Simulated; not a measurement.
# WPCl4, r2SCAN: a self-consistent calculation at fixed positions

Program: an electronic-structure code (development build), plane waves with its own PAW datasets. The cell is a known structure type with other elements put in, then strained and with its atoms displaced. It was generated, and needn't be a real material.

## Input

Lengths are in Å, energies in eV and positions fractional. Keys for the starting density, mixing and convergence are left out.

```yaml
crystal:
  lattice:
    - [0.038161, -0.044177, 4.20779]
    - [4.494624, -4.462486, 2.191282]
    - [4.50602, 4.512043, -2.11028]
  atoms:
    - { symbol: W, position: [0.071457, 0.004923, 0.015755] }
    - { symbol: P, position: [0.569394, 0.97945, 0.990806] }
    - { symbol: Cl, position: [0.347038, 0.802107, 0.318281] }
    - { symbol: Cl, position: [0.141388, 0.69336, 0.821551] }
    - { symbol: Cl, position: [0.801807, 0.133998, 0.661183] }
    - { symbol: Cl, position: [0.002211, 0.369575, 0.185559] }
kpoints:
  mp_grid: { grid: [5, 3, 3], shift: [0.5, 0.5, 0.0] }
magnetization:
  spin_polarized: false
scf:
  occupations: { method: gaussian, width: 0.0912 }
  lower_state_search: "off"
hamiltonian:
  pseudopotentials: { kind: paw }
  xc: r2scan
basis:
  ecutwfc: 500
```

## Result

- Free energy: -15491.6212 eV per cell, -2581.9369 eV per atom (its zero depends on the PAW datasets)
- Energy extrapolated to zero smearing: -15491.6131 eV per cell
- Valence electrons: 47
- k-points at the start of the run: 23
- Spin: not polarised

Electrons near each atom are the smooth valence density's integral over a sphere (radii in Å: W 1.40, P 1.39, Cl 1.28). The spheres may overlap, only waves up to 11 Å⁻¹ are summed, and the values aren't ionic charges.

| Atom | Electrons |
|---|---|
| W 1 | 12.93 |
| P 2 | 5.07 |
| Cl 3 | 6.21 |
| Cl 4 | 6.25 |
| Cl 5 | 6.20 |
| Cl 6 | 6.10 |

Long-wave Fourier components of the smooth valence density, as its integral over the cell times exp(-iG·r), in electrons:

| h k l | d, Å | Re | Im |
|---|---|---|---|
| 0 0 1 | 6.374 | 14.8 | -1.37 |
| 0 1 0 | 6.303 | 15.2 | 2.51 |
| 0 1 1 | 4.500 | 8.14 | 2.94 |
| 0 1 -1 | 4.464 | 8.47 | -1.44 |
| 1 1 0 | 3.838 | 11.7 | -4.61 |
| 1 1 -1 | 3.837 | 13.9 | -7.59 |
| 1 0 -1 | 3.784 | 13.4 | -6.23 |
| 1 0 0 | 3.775 | 12.0 | -5.84 |
| 0 0 2 | 3.187 | 0.52 | -1.64 |
| 0 2 0 | 3.151 | 3.13 | -0.02 |
| 1 2 0 | 2.937 | 7.20 | 0.52 |
| 1 2 -1 | 2.931 | -4.11 | 2.62 |
| 1 1 1 | 2.922 | -6.54 | 1.81 |
| 1 1 -2 | 2.921 | 3.83 | -1.94 |

This state isn't known to be the ground state.
